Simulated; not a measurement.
# Sb2Yb2, a composed functional: a self-consistent calculation at fixed positions

Program: an electronic-structure code (development build), plane waves with its own PAW datasets. The cell is a known structure type with other elements put in, then strained and with its atoms displaced. It was generated, and needn't be a real material.

## Input

Lengths are in Å, energies in eV and positions fractional. Keys for the starting density, mixing and convergence are left out.

```yaml
crystal:
  lattice:
    - [4.903343, 0.001802, -0.001571]
    - [0.001802, 4.898457, -3.4e-05]
    - [-0.001373, -3.0e-05, 4.284616]
  atoms:
    - { symbol: Sb, position: [0.947483, 0.94904, 0.997469] }
    - { symbol: Sb, position: [0.577179, 0.535851, 0.926445] }
    - { symbol: Yb, position: [0.034138, 0.521131, 0.51513] }
    - { symbol: Yb, position: [0.442322, 0.031373, 0.453195] }
kpoints:
  mp_grid: { grid: [4, 4, 4], shift: [0.5, 0.5, 0.5] }
magnetization:
  spin_polarized: false
scf:
  occupations: { method: fermi_dirac, width: 0.0743 }
  lower_state_search: "off"
hamiltonian:
  pseudopotentials: { kind: paw }
  xc:
    exchange: { pbe: { weight: 1.0, kappa: 0.92, mu: 0.2784 } }
    correlation: pbe
basis:
  ecutwfc: 420
```

## Result

- Free energy: -40830.1120 eV per cell, -10207.5280 eV per atom (its zero depends on the PAW datasets)
- Energy extrapolated to zero smearing: -40830.0837 eV per cell
- Valence electrons: 78
- k-points at the start of the run: 32
- Spin: not polarised

Electrons near each atom are the smooth valence density's integral over a sphere (radii in Å: Sb 1.40, Yb 1.40). The spheres may overlap, only waves up to 11 Å⁻¹ are summed, and the values aren't ionic charges.

| Atom | Electrons |
|---|---|
| Sb 1 | 13.29 |
| Sb 2 | 13.29 |
| Yb 3 | 22.20 |
| Yb 4 | 22.12 |

Long-wave Fourier components of the smooth valence density, as its integral over the cell times exp(-iG·r), in electrons:

| h k l | d, Å | Re | Im |
|---|---|---|---|
| 1 0 0 | 4.903 | 1.61 | -2.03 |
| 0 1 0 | 4.899 | -0.54 | 5.21 |
| 0 0 1 | 4.285 | -16.5 | 1.47 |
| 1 1 0 | 3.467 | -18.7 | 2.67 |
| 1 -1 0 | 3.464 | -13.2 | -10.5 |
| 1 0 -1 | 3.227 | 3.56 | 13.7 |
| 1 0 1 | 3.225 | -3.30 | 19.1 |
| 0 1 -1 | 3.225 | 3.72 | 16.2 |
| 0 1 1 | 3.225 | -0.63 | -4.72 |
| 1 1 -1 | 2.696 | 39.7 | -8.43 |
| 1 1 1 | 2.694 | 41.9 | 3.23 |
| 1 -1 -1 | 2.694 | 44.3 | -1.10 |
| 1 -1 1 | 2.693 | 41.2 | 10.7 |
| 2 0 0 | 2.452 | 33.8 | 2.00 |

This state isn't known to be the ground state.
